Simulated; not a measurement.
# Ge2Se2Ni3, r2SCAN with spin-orbit coupling: a self-consistent calculation at fixed positions

Program: an electronic-structure code (development build), plane waves with its own PAW datasets. The cell is a known structure type with other elements put in, then strained and with its atoms displaced. It was generated, and needn't be a real material.

## Input

Lengths are in Å, energies in eV and positions fractional. Keys for the starting density, mixing and convergence are left out.

```yaml
crystal:
  lattice:
    - [2.723849, 1.56819, 4.441953]
    - [-2.641305, 1.514453, 4.409954]
    - [-0.005266, -2.954992, 4.380179]
  atoms:
    - { symbol: Ge, position: [0.47412, 0.501958, 0.513425] }
    - { symbol: Se, position: [0.24191, 0.166102, 0.26376] }
    - { symbol: Se, position: [0.747713, 0.767069, 0.864341] }
    - { symbol: Ni, position: [0.503257, 0.471787, 0.030897], spin: 2, spin_axis: [0.50057, 0.28819, 0.81632] }
    - { symbol: Ni, position: [0.968018, 0.514244, 0.498203], spin: 2, spin_axis: [0.50057, 0.28819, 0.81632] }
    - { symbol: Ni, position: [0.473157, 0.998512, 0.551219], spin: 2, spin_axis: [0.50057, 0.28819, 0.81632] }
    - { symbol: Ge, position: [0.018248, 0.980873, 0.000307] }
kpoints:
  mp_grid: { grid: [4, 4, 4], shift: [0.5, 0.5, 0.5] }
magnetization:
  noncollinear: true
  spin_orbit: true
scf:
  occupations: { method: fermi_dirac }
hamiltonian:
  pseudopotentials: { kind: paw_fr }
  xc: r2scan
basis:
  ecutwfc: 500
```

## Result

- Free energy: -37081.1821 eV per cell, -5297.3117 eV per atom (its zero depends on the PAW datasets)
- Energy extrapolated to zero smearing: -37081.1249 eV per cell
- Valence electrons: 114
- k-points at the start of the run: 64
- Spin: spinor wavefunctions, with every site's spin moment under 0.01 μB

Electrons near each atom are the smooth valence density's integral over a sphere (radii in Å: Ge 1.40, Se 1.40, Ni 1.38). The spheres may overlap, only waves up to 11 Å⁻¹ are summed, and the values aren't ionic charges.

| Atom | Electrons |
|---|---|
| Ge 1 | 12.77 |
| Se 2 | 15.73 |
| Se 3 | 15.44 |
| Ni 4 | 18.32 |
| Ni 5 | 17.93 |
| Ni 6 | 18.41 |
| Ge 7 | 12.84 |

Long-wave Fourier components of the smooth valence density, as its integral over the cell times exp(-iG·r), in electrons:

| h k l | d, Å | Re | Im |
|---|---|---|---|
| 1 0 0 | 4.413 | -15.2 | -2.33 |
| 1 1 1 | 4.410 | 31.0 | 0.92 |
| 0 1 0 | 4.316 | -7.41 | 1.96 |
| 0 0 1 | 4.231 | -7.56 | -0.49 |
| 0 1 1 | 3.767 | -12.3 | 7.72 |
| 1 0 1 | 3.757 | -14.7 | 5.71 |
| 1 1 0 | 3.752 | -15.9 | -5.86 |
| 2 1 1 | 2.721 | 20.0 | 3.52 |
| 1 -1 0 | 2.682 | 24.1 | -12.2 |
| 1 2 1 | 2.679 | 16.4 | -1.77 |
| 1 1 2 | 2.639 | 15.7 | -5.14 |
| 1 0 -1 | 2.639 | 20.8 | 10.7 |
| 0 1 -1 | 2.594 | 22.4 | 3.02 |
| 2 0 1 | 2.303 | -16.8 | -9.42 |

This state isn't known to be the ground state.
